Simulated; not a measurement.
# Mo, r2SCAN: a self-consistent calculation at fixed positions

Program: an electronic-structure code (development build), plane waves with its own PAW datasets. The system is an isolated atom, molecule or cluster in a periodic box.

## Input

Lengths are in Å, energies in eV and positions fractional. Keys for the starting density, mixing and convergence are left out.

```yaml
crystal:
  lattice:
    - [7.376166, 0.0, 0.0]
    - [0.0, 7.376166, 0.0]
    - [0.0, 0.0, 7.376166]
  atoms:
    - { symbol: Mo, position: [0.5, 0.5, 0.5], spin: 6.0 }
kpoints:
  mp_grid: { grid: [1, 1, 1], shift: [0.0, 0.0, 0.0] }
magnetization:
  spin_polarized: true
scf:
  occupations: { method: fermi_dirac }
hamiltonian:
  pseudopotentials: { kind: paw }
  xc: r2scan
basis:
  ecutwfc: 500
```

## Result

- Free energy: -4962.0786 eV per cell, -4962.0786 eV per atom (its zero depends on the PAW datasets)
- Energy extrapolated to zero smearing: -4962.0786 eV per cell
- Valence electrons: 14
- k-points at the start of the run: 1
- Spin: collinear
- Total spin moment of the cell: about 6.0 μB

Electrons near each atom are the smooth valence density's integral over a sphere (radii in Å: Mo 1.40). The spheres may overlap, only waves up to 11 Å⁻¹ are summed, and the values aren't ionic charges. The spin moments are the program's own, from other spheres that don't overlap.

| Atom | Electrons | Spin moment, μB |
|---|---|---|
| Mo 1 | 12.24 | 5.94 |

Long-wave Fourier components of the smooth valence density, as its integral over the cell times exp(-iG·r), in electrons:

| h k l | d, Å | Re | Im |
|---|---|---|---|
| 0 0 1 | 7.376 | -12.4 | 0.00 |
| 0 1 0 | 7.376 | -12.4 | 0.00 |
| 1 0 0 | 7.376 | -12.4 | 0.00 |
| 0 1 1 | 5.216 | 11.2 | 0.00 |
| 0 1 -1 | 5.216 | 11.2 | 0.00 |
| 1 0 1 | 5.216 | 11.2 | 0.00 |
| 1 0 -1 | 5.216 | 11.2 | 0.00 |
| 1 1 0 | 5.216 | 11.2 | 0.00 |
| 1 -1 0 | 5.216 | 11.2 | 0.00 |
| 1 1 1 | 4.259 | -10.2 | 0.00 |
| 1 1 -1 | 4.259 | -10.2 | 0.00 |
| 1 -1 1 | 4.259 | -10.2 | 0.00 |
| 1 -1 -1 | 4.259 | -10.2 | 0.00 |
| 0 0 2 | 3.688 | 9.32 | 0.00 |

This state isn't known to be the ground state.
